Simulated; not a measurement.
# Be2Te2, r2SCAN: a self-consistent calculation at fixed positions

Program: an electronic-structure code (development build), plane waves with its own PAW datasets. The cell is a known structure type with other elements put in, then strained and with its atoms displaced. It was generated, and needn't be a real material.

## Input

Lengths are in Å, energies in eV and positions fractional. Keys for the starting density, mixing and convergence are left out.

```yaml
crystal:
  lattice:
    - [3.748238, 0.01499, 0.013153]
    - [-1.861137, 3.248813, 0.002545]
    - [0.020521, 0.016432, 5.857251]
  atoms:
    - { symbol: Be, position: [0.991678, 0.998225, 0.99616] }
    - { symbol: Be, position: [0.005096, 0.002389, 0.498099] }
    - { symbol: Te, position: [0.330629, 0.670931, 0.252928] }
    - { symbol: Te, position: [0.667497, 0.330868, 0.748699] }
kpoints:
  mp_grid: { grid: [6, 6, 3], shift: [0.0, 0.5, 0.0] }
magnetization:
  spin_polarized: false
scf:
  occupations: { method: fermi_dirac }
  lower_state_search: "off"
hamiltonian:
  pseudopotentials: { kind: paw }
  xc: r2scan
basis:
  ecutwfc: 500
```

## Result

- Free energy: -14175.7962 eV per cell, -3543.9491 eV per atom (its zero depends on the PAW datasets)
- Energy extrapolated to zero smearing: -14175.7900 eV per cell
- Valence electrons: 36
- k-points at the start of the run: 54
- Spin: not polarised

Electrons near each atom are the smooth valence density's integral over a sphere (radii in Å: Be 1.31, Te 1.40). The spheres may overlap, only waves up to 11 Å⁻¹ are summed, and the values aren't ionic charges.

| Atom | Electrons |
|---|---|
| Be 1 | 1.70 |
| Be 2 | 1.74 |
| Te 3 | 14.29 |
| Te 4 | 14.29 |

Long-wave Fourier components of the smooth valence density, as its integral over the cell times exp(-iG·r), in electrons:

| h k l | d, Å | Re | Im |
|---|---|---|---|
| 0 0 1 | 5.857 | -0.36 | 0.02 |
| 1 0 0 | 3.260 | -8.66 | -0.05 |
| 0 1 0 | 3.256 | -8.47 | 0.05 |
| 1 -1 0 | 3.237 | -9.38 | -0.11 |
| 0 0 2 | 2.929 | -17.5 | 0.24 |
| 1 0 1 | 2.859 | -15.6 | 0.04 |
| 0 1 1 | 2.853 | 15.9 | -0.15 |
| 0 1 -1 | 2.839 | -15.6 | 0.02 |
| 1 0 -1 | 2.838 | 15.7 | 0.21 |
| 1 -1 1 | 2.837 | 15.3 | 0.14 |
| 1 -1 -1 | 2.829 | -15.1 | -0.23 |
| 1 0 2 | 2.188 | 6.98 | -0.01 |
| 0 1 2 | 2.183 | 6.22 | -0.08 |
| 1 -1 2 | 2.175 | 6.79 | 0.02 |

This state isn't known to be the ground state.
